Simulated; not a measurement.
# Pt2F4Ag2, Hartree-Fock: a self-consistent calculation at fixed positions

Program: an electronic-structure code (development build), plane waves with its own PAW datasets. The cell is a known structure type with other elements put in, at an estimated volume. It was generated, and needn't be a real material.

## Input

Lengths are in Å, energies in eV and positions fractional. Keys for the starting density, mixing and convergence are left out.

```yaml
crystal:
  lattice:
    - [1.621078, 2.807788, 0.0]
    - [-1.621078, 2.807788, 0.0]
    - [0.0, 0.0, 13.2236]
  atoms:
    - { symbol: Pt, position: [0.0, 0.0, 0.0] }
    - { symbol: Pt, position: [0.0, 0.0, 0.5] }
    - { symbol: F, position: [0.33333, 0.33334, 0.08333] }
    - { symbol: F, position: [0.66667, 0.66666, 0.58333] }
    - { symbol: F, position: [0.33333, 0.33334, 0.41667] }
    - { symbol: F, position: [0.66667, 0.66666, 0.91667] }
    - { symbol: Ag, position: [0.33333, 0.33334, 0.25] }
    - { symbol: Ag, position: [0.66667, 0.66666, 0.75] }
kpoints:
  mp_grid: { grid: [4, 4, 1], shift: [0, 0, 0] }
magnetization:
  spin_polarized: false
scf:
  occupations: { method: fermi_dirac, width: 0.097 }
hamiltonian:
  pseudopotentials: { kind: paw }
  xc: hf
basis:
  ecutwfc: 420
```

## Result

The hybrid ran on the mesh above. Its free energy and density were then corrected to a 6×6×2 mesh, by adding the change that a PBE run showed between the two meshes.

- Free energy: -43031.4316 eV per cell, -5378.9290 eV per atom (its zero depends on the PAW datasets)
- Valence electrons: 102
- k-points at the start of the run: 4
- Spin: not polarised

Electrons near each atom are the smooth valence density's integral over a sphere (radii in Å: Pt 1.40, F 0.96, Ag 1.40). The spheres may overlap, only waves up to 11 Å⁻¹ are summed, and the values aren't ionic charges.

| Atom | Electrons |
|---|---|
| Pt 1 | 16.83 |
| Pt 2 | 16.83 |
| F 3 | 6.86 |
| F 4 | 6.86 |
| F 5 | 6.86 |
| F 6 | 6.86 |
| Ag 7 | 17.98 |
| Ag 8 | 17.98 |

Long-wave Fourier components of the smooth valence density, as its integral over the cell times exp(-iG·r), in electrons:

| h k l | d, Å | Re | Im |
|---|---|---|---|
| 0 0 2 | 6.612 | 10.8 | 0.00 |
| 0 0 4 | 3.306 | 39.1 | 0.00 |
| 0 1 0 | 2.808 | -2.19 | 0.00 |
| 1 0 0 | 2.808 | -2.19 | 0.00 |
| 1 1 0 | 2.808 | -2.19 | 0.00 |
| 0 1 1 | 2.747 | -29.7 | 0.00 |
| 0 1 -1 | 2.747 | 29.7 | 0.00 |
| 1 0 1 | 2.747 | -29.7 | 0.00 |
| 1 0 -1 | 2.747 | 29.7 | 0.00 |
| 1 1 1 | 2.747 | 29.7 | 0.00 |
| 1 1 -1 | 2.747 | -29.7 | 0.00 |
| 0 1 2 | 2.584 | 25.1 | 0.00 |
| 0 1 -2 | 2.584 | 25.1 | 0.00 |
| 1 0 2 | 2.584 | 25.1 | 0.00 |

This state isn't known to be the ground state.
